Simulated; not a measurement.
# NaBiCs2Cl6, r2SCAN: a self-consistent calculation at fixed positions

Program: an electronic-structure code (development build), plane waves with its own PAW datasets. The cell is a slab in vacuum. It was generated, and needn't be a real material.

## Input

Lengths are in Å, energies in eV and positions fractional. Keys for the starting density, mixing and convergence are left out.

```yaml
crystal:
  lattice:
    - [7.647516, 0.0, 0.0]
    - [-3.818296, 12.67253, 0.0]
    - [0.0, 0.0, 19.80743301]
  atoms:
    - { symbol: Na, position: [0.761694, 0.398507, 0.57086817] }
    - { symbol: Bi, position: [0.397125, 0.676139, 0.47934634] }
    - { symbol: Cs, position: [0.234364, 0.326938, 0.42913183] }
    - { symbol: Cs, position: [0.600595, 0.027519, 0.52627843] }
    - { symbol: Cl, position: [0.071878, 0.553108, 0.51131628] }
    - { symbol: Cl, position: [0.584385, 0.552824, 0.51823168] }
    - { symbol: Cl, position: [0.720906, 0.802887, 0.4412082] }
    - { symbol: Cl, position: [0.215132, 0.802196, 0.43209334] }
    - { symbol: Cl, position: [0.062675, 0.041222, 0.52508305] }
    - { symbol: Cl, position: [0.723954, 0.317801, 0.43109472] }
kpoints:
  mp_grid: { grid: [3, 2, 1], shift: [0.0, 0.0, 0.0] }
magnetization:
  spin_polarized: false
scf:
  occupations: { method: methfessel_paxton, width: 0.0265 }
  lower_state_search: "off"
hamiltonian:
  pseudopotentials: { kind: paw }
  xc: r2scan
efield:
  axis: 3
  dipole_correction: true
basis:
  ecutwfc: 500
```

## Result

- Free energy: -31785.5020 eV per cell, -3178.5502 eV per atom (its zero depends on the PAW datasets)
- Energy extrapolated to zero smearing: -31785.5020 eV per cell
- Valence electrons: 84
- k-points at the start of the run: 4
- Spin: not polarised

Electrons near each atom are the smooth valence density's integral over a sphere (radii in Å: Na 1.40, Bi 1.40, Cs 1.40, Cl 1.28). The spheres may overlap, only waves up to 11 Å⁻¹ are summed, and the values aren't ionic charges.

| Atom | Electrons |
|---|---|
| Na 1 | 8.09 |
| Bi 2 | 12.55 |
| Cs 3 | 6.66 |
| Cs 4 | 6.66 |
| Cl 5 | 6.20 |
| Cl 6 | 6.21 |
| Cl 7 | 6.13 |
| Cl 8 | 6.14 |
| Cl 9 | 6.16 |
| Cl 10 | 6.17 |

Long-wave Fourier components of the smooth valence density, as the integral over the cell of the density times exp(-iG·r), in electrons:

| h k l | d, Å | Re | Im |
|---|---|---|---|
| 0 0 1 | 19.807 | -78.7 | -6.52 |
| 0 1 0 | 12.672 | -13.4 | 8.38 |
| 0 1 1 | 10.675 | 15.6 | -8.76 |
| 0 1 -1 | 10.675 | 9.34 | -8.96 |
| 0 0 2 | 9.904 | 64.6 | 10.8 |
| 0 1 2 | 7.803 | -16.0 | 9.90 |
| 0 1 -2 | 7.803 | -3.97 | 10.2 |
| 1 0 0 | 7.322 | -8.95 | 1.96 |
| 1 -1 0 | 7.321 | -6.82 | 8.13 |
| 1 0 1 | 6.868 | 3.55 | -0.02 |
| 1 0 -1 | 6.868 | 14.0 | -2.95 |
| 1 -1 1 | 6.867 | 9.94 | -9.84 |
| 1 -1 -1 | 6.867 | 2.49 | -6.99 |
| 0 0 3 | 6.603 | -45.3 | -11.6 |

This state isn't known to be the ground state.
